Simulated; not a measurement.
# Sn4S4, a composed functional: a self-consistent calculation at fixed positions

Program: an electronic-structure code (development build), plane waves with its own PAW datasets. The cell matches entry 1011253 of the Crystallography Open Database, at 0.981 times its volume per atom.

## Input

Lengths are in Å, energies in eV and positions fractional. Keys for the starting density, mixing and convergence are left out.

```yaml
crystal:
  lattice:
    - [3.95448658, 0.0, 0.0]
    - [0.0, 4.30224294, 0.0]
    - [0.0, 0.0, 11.10833166]
  atoms:
    - { symbol: Sn, position: [0.25, 0.115, 0.118] }
    - { symbol: Sn, position: [0.25, 0.385, 0.618] }
    - { symbol: Sn, position: [0.75, 0.885, 0.882] }
    - { symbol: Sn, position: [0.75, 0.615, 0.382] }
    - { symbol: S, position: [0.75, 0.522, 0.15] }
    - { symbol: S, position: [0.75, 0.978, 0.65] }
    - { symbol: S, position: [0.25, 0.478, 0.85] }
    - { symbol: S, position: [0.25, 0.022, 0.35] }
kpoints:
  mp_grid: { grid: [5, 4, 2], shift: [0.5, 0.0, 0.5] }
magnetization:
  spin_polarized: false
scf:
  occupations: { method: fermi_dirac }
  lower_state_search: "off"
hamiltonian:
  pseudopotentials: { kind: paw }
  xc:
    exchange: { pbe: { weight: 1.0, kappa: 0.744, mu: 0.2657 } }
    correlation: pbe
basis:
  ecutwfc: 420
```

## Result

- Free energy: -27886.4180 eV per cell, -3485.8022 eV per atom (its zero depends on the PAW datasets)
- Energy extrapolated to zero smearing: -27886.4175 eV per cell
- Valence electrons: 80
- k-points at the start of the run: 9
- Spin: not polarised

Electrons near each atom are the smooth valence density's integral over a sphere (radii in Å: Sn 1.40, S 1.32). The spheres may overlap, only waves up to 11 Å⁻¹ are summed, and the values aren't ionic charges.

| Atom | Electrons |
|---|---|
| Sn 1 | 12.11 |
| Sn 2 | 12.11 |
| Sn 3 | 12.11 |
| Sn 4 | 12.11 |
| S 5 | 5.33 |
| S 6 | 5.33 |
| S 7 | 5.33 |
| S 8 | 5.33 |

Long-wave Fourier components of the smooth valence density, as its integral over the cell times exp(-iG·r), in electrons:

| h k l | d, Å | Re | Im |
|---|---|---|---|
| 0 0 2 | 5.554 | -1.69 | 0.00 |
| 0 1 1 | 4.012 | 13.2 | 0.00 |
| 0 1 -1 | 4.012 | 13.2 | 0.00 |
| 0 1 2 | 3.401 | -21.8 | 0.00 |
| 0 1 -2 | 3.401 | 21.8 | 0.00 |
| 1 0 2 | 3.221 | -22.9 | 0.00 |
| 1 0 -2 | 3.221 | 22.9 | 0.00 |
| 1 1 0 | 2.911 | -22.2 | 0.00 |
| 1 -1 0 | 2.911 | 22.2 | 0.00 |
| 1 1 1 | 2.816 | -23.2 | 0.00 |
| 1 1 -1 | 2.816 | 23.2 | 0.00 |
| 1 -1 1 | 2.816 | -23.2 | 0.00 |
| 1 -1 -1 | 2.816 | 23.2 | 0.00 |
| 0 1 3 | 2.807 | -4.92 | 0.00 |

This state isn't known to be the ground state.
